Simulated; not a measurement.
# SnSb, PBE: a self-consistent calculation at fixed positions

Program: an electronic-structure code (development build), plane waves with its own PAW datasets. The cell is a known structure type with other elements put in, then strained and with its atoms displaced. It was generated, and needn't be a real material.

## Input

Lengths are in Å, energies in eV and positions fractional. Keys for the starting density, mixing and convergence are left out.

```yaml
crystal:
  lattice:
    - [-0.032774, 2.997334, 3.047159]
    - [3.017774, -0.044742, 3.059127]
    - [3.030226, 3.021754, -0.057194]
  atoms:
    - { symbol: Sn, position: [0.988771, 0.988838, 0.105999] }
    - { symbol: Sb, position: [0.529689, 0.570502, 0.453691] }
kpoints:
  mp_grid: { grid: [5, 5, 5], shift: [0.0, 0.0, 0.5] }
magnetization:
  spin_polarized: false
scf:
  occupations: { method: fermi_dirac }
  lower_state_search: "off"
hamiltonian:
  pseudopotentials: { kind: paw }
  xc: pbe
basis:
  ecutwfc: 420
```

## Result

- Free energy: -12508.2908 eV per cell, -6254.1454 eV per atom (its zero depends on the PAW datasets)
- Energy extrapolated to zero smearing: -12508.2701 eV per cell
- Valence electrons: 29
- k-points at the start of the run: 63
- Spin: not polarised

Electrons near each atom are the smooth valence density's integral over a sphere (radii in Å: Sn 1.40, Sb 1.40). The spheres may overlap, only waves up to 11 Å⁻¹ are summed, and the values aren't ionic charges.

| Atom | Electrons |
|---|---|
| Sn 1 | 12.29 |
| Sb 2 | 13.19 |

Long-wave Fourier components of the smooth valence density, as its integral over the cell times exp(-iG·r), in electrons:

| h k l | d, Å | Re | Im |
|---|---|---|---|
| 0 0 1 | 3.559 | -2.34 | -8.60 |
| 0 1 0 | 3.540 | 0.13 | 4.95 |
| 1 0 0 | 3.522 | -0.67 | 2.50 |
| 1 1 1 | 3.471 | -1.47 | -1.27 |
| 1 1 0 | 3.081 | 15.6 | -4.18 |
| 0 1 1 | 3.040 | 15.7 | -5.98 |
| 1 0 1 | 3.031 | 15.7 | -3.67 |
| 0 1 -1 | 2.186 | 9.13 | -0.40 |
| 1 0 -1 | 2.180 | 10.0 | 0.96 |
| 1 -1 0 | 2.154 | 11.9 | 1.61 |
| 1 2 1 | 2.148 | 9.61 | -6.96 |
| 1 1 2 | 2.139 | 8.41 | -5.61 |
| 2 1 1 | 2.137 | 10.5 | -5.63 |
| 1 1 -1 | 1.871 | 0.04 | 7.74 |

This state isn't known to be the ground state.
